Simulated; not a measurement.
# Se4Tl2Ga2, PBE: a self-consistent calculation at fixed positions

Program: an electronic-structure code (development build), plane waves with its own PAW datasets. The cell is a crystal's, with a point defect. It was generated, and needn't be a real material. It carries a charge of +2 e.

## Input

Lengths are in Å, energies in eV and positions fractional. Keys for the starting density, mixing and convergence are left out.

```yaml
crystal:
  lattice:
    - [-0.00211, -0.002563, 6.533503]
    - [4.096476, -4.099814, 3.267036]
    - [4.095131, 4.096359, -3.269684]
  atoms:
    - { symbol: Se, position: [0.253377, 0.994552, 0.007554] }
    - { symbol: Tl, position: [0.756184, 0.996906, 0.002107] }
    - { symbol: Ga, position: [0.735047, 0.502904, 0.492176] }
    - { symbol: Ga, position: [0.244219, 0.494808, 0.510421] }
    - { symbol: Se, position: [0.658076, 0.504156, 0.817927] }
    - { symbol: Se, position: [0.152716, 0.203787, 0.5109] }
    - { symbol: Se, position: [0.338452, 0.50035, 0.191391] }
    - { symbol: Tl, position: [0.848219, 0.8183, 0.503588] }
kpoints:
  mp_grid: { grid: [4, 3, 3], shift: [0.5, 0.5, 0.5] }
magnetization:
  spin_polarized: false
scf:
  occupations: { method: fermi_dirac }
  lower_state_search: "off"
hamiltonian:
  pseudopotentials: { kind: paw }
  xc: pbe
total_charge: 2
basis:
  ecutwfc: 420
```

## Result

- Free energy: -52344.4161 eV per cell, -6543.0520 eV per atom (its zero depends on the PAW datasets)
- Energy extrapolated to zero smearing: -52344.3289 eV per cell
- Valence electrons: 114
- k-points at the start of the run: 18
- Spin: not polarised

Electrons near each atom are the smooth valence density's integral over a sphere (radii in Å: Se 1.40, Tl 1.40, Ga 1.40). The spheres may overlap, only waves up to 11 Å⁻¹ are summed, and the values aren't ionic charges.

| Atom | Electrons |
|---|---|
| Se 1 | 14.42 |
| Tl 2 | 11.05 |
| Ga 3 | 12.10 |
| Ga 4 | 12.18 |
| Se 5 | 14.77 |
| Se 6 | 14.86 |
| Se 7 | 14.79 |
| Tl 8 | 11.23 |

Long-wave Fourier components of the smooth valence density, as the integral over the cell of the density times exp(-iG·r), in electrons:

| h k l | d, Å | Re | Im |
|---|---|---|---|
| 0 1 0 | 5.795 | -18.1 | -3.06 |
| 0 0 1 | 5.791 | -11.8 | 0.26 |
| 1 1 -1 | 5.110 | -0.88 | -1.14 |
| 1 0 -1 | 5.109 | 1.40 | -0.64 |
| 1 0 0 | 5.106 | -1.62 | -6.99 |
| 1 1 0 | 5.106 | 1.40 | -5.84 |
| 0 1 -1 | 4.097 | 24.8 | 5.24 |
| 0 1 1 | 4.096 | 25.7 | 4.69 |
| 2 1 -1 | 3.267 | 4.34 | -2.41 |
| 1 2 -1 | 3.197 | 30.8 | -6.40 |
| 1 -1 -1 | 3.197 | -29.9 | -7.63 |
| 1 1 -2 | 3.196 | -32.5 | -8.65 |
| 1 -1 0 | 3.196 | 31.0 | -1.29 |
| 1 2 0 | 3.196 | -28.5 | -0.13 |

This state isn't known to be the ground state.
